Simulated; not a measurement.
# Ca2S2Br2, PBE: a self-consistent calculation at fixed positions

Program: an electronic-structure code (development build), plane waves with its own PAW datasets. The cell is a known structure type with other elements put in, at an estimated volume. It was generated, and needn't be a real material.

## Input

Lengths are in Å, energies in eV and positions fractional. Keys for the starting density, mixing and convergence are left out.

```yaml
crystal:
  lattice:
    - [4.20554, 0.0, 0.0]
    - [0.0, 4.20554, 0.0]
    - [0.0, 0.0, 8.623646]
  atoms:
    - { symbol: Ca, position: [0.0, 0.5, 0.14] }
    - { symbol: Ca, position: [0.5, 0.0, 0.86] }
    - { symbol: S, position: [0.0, 0.0, 0.0] }
    - { symbol: S, position: [0.5, 0.5, 0.0] }
    - { symbol: Br, position: [0.0, 0.5, 0.67] }
    - { symbol: Br, position: [0.5, 0.0, 0.33] }
kpoints:
  mp_grid: { grid: [4, 4, 2], shift: [0.5, 0.5, 0.5] }
magnetization:
  spin_polarized: false
scf:
  occupations: { method: fermi_dirac }
  lower_state_search: "off"
hamiltonian:
  pseudopotentials: { kind: paw }
  xc: pbe
basis:
  ecutwfc: 420
```

## Result

- Free energy: -11008.8831 eV per cell, -1834.8139 eV per atom (its zero depends on the PAW datasets)
- Energy extrapolated to zero smearing: -11008.7878 eV per cell
- Valence electrons: 46
- k-points at the start of the run: 3
- Spin: not polarised

Electrons near each atom are the smooth valence density's integral over a sphere (radii in Å: Ca 1.40, S 1.32, Br 1.40). The spheres may overlap, only waves up to 11 Å⁻¹ are summed, and the values aren't ionic charges.

| Atom | Electrons |
|---|---|
| Ca 1 | 8.90 |
| Ca 2 | 8.90 |
| S 3 | 5.52 |
| S 4 | 5.52 |
| Br 5 | 5.97 |
| Br 6 | 5.97 |

Long-wave Fourier components of the smooth valence density, as its integral over the cell times exp(-iG·r), in electrons:

| h k l | d, Å | Re | Im |
|---|---|---|---|
| 0 0 1 | 8.624 | 16.3 | 0.00 |
| 0 0 2 | 4.312 | 0.70 | 0.00 |
| 0 1 1 | 3.780 | 0.00 | 3.10 |
| 0 1 -1 | 3.780 | 0.00 | -3.10 |
| 1 0 1 | 3.780 | 0.00 | -3.10 |
| 1 0 -1 | 3.780 | 0.00 | 3.10 |
| 0 1 2 | 3.011 | 0.00 | 16.1 |
| 0 1 -2 | 3.011 | 0.00 | -16.1 |
| 1 0 2 | 3.011 | 0.00 | -16.1 |
| 1 0 -2 | 3.011 | 0.00 | 16.1 |
| 1 1 0 | 2.974 | -11.4 | 0.00 |
| 1 -1 0 | 2.974 | -11.4 | 0.00 |
| 0 0 3 | 2.874 | 0.45 | 0.00 |
| 1 1 1 | 2.811 | 0.27 | 0.00 |

This state isn't known to be the ground state.
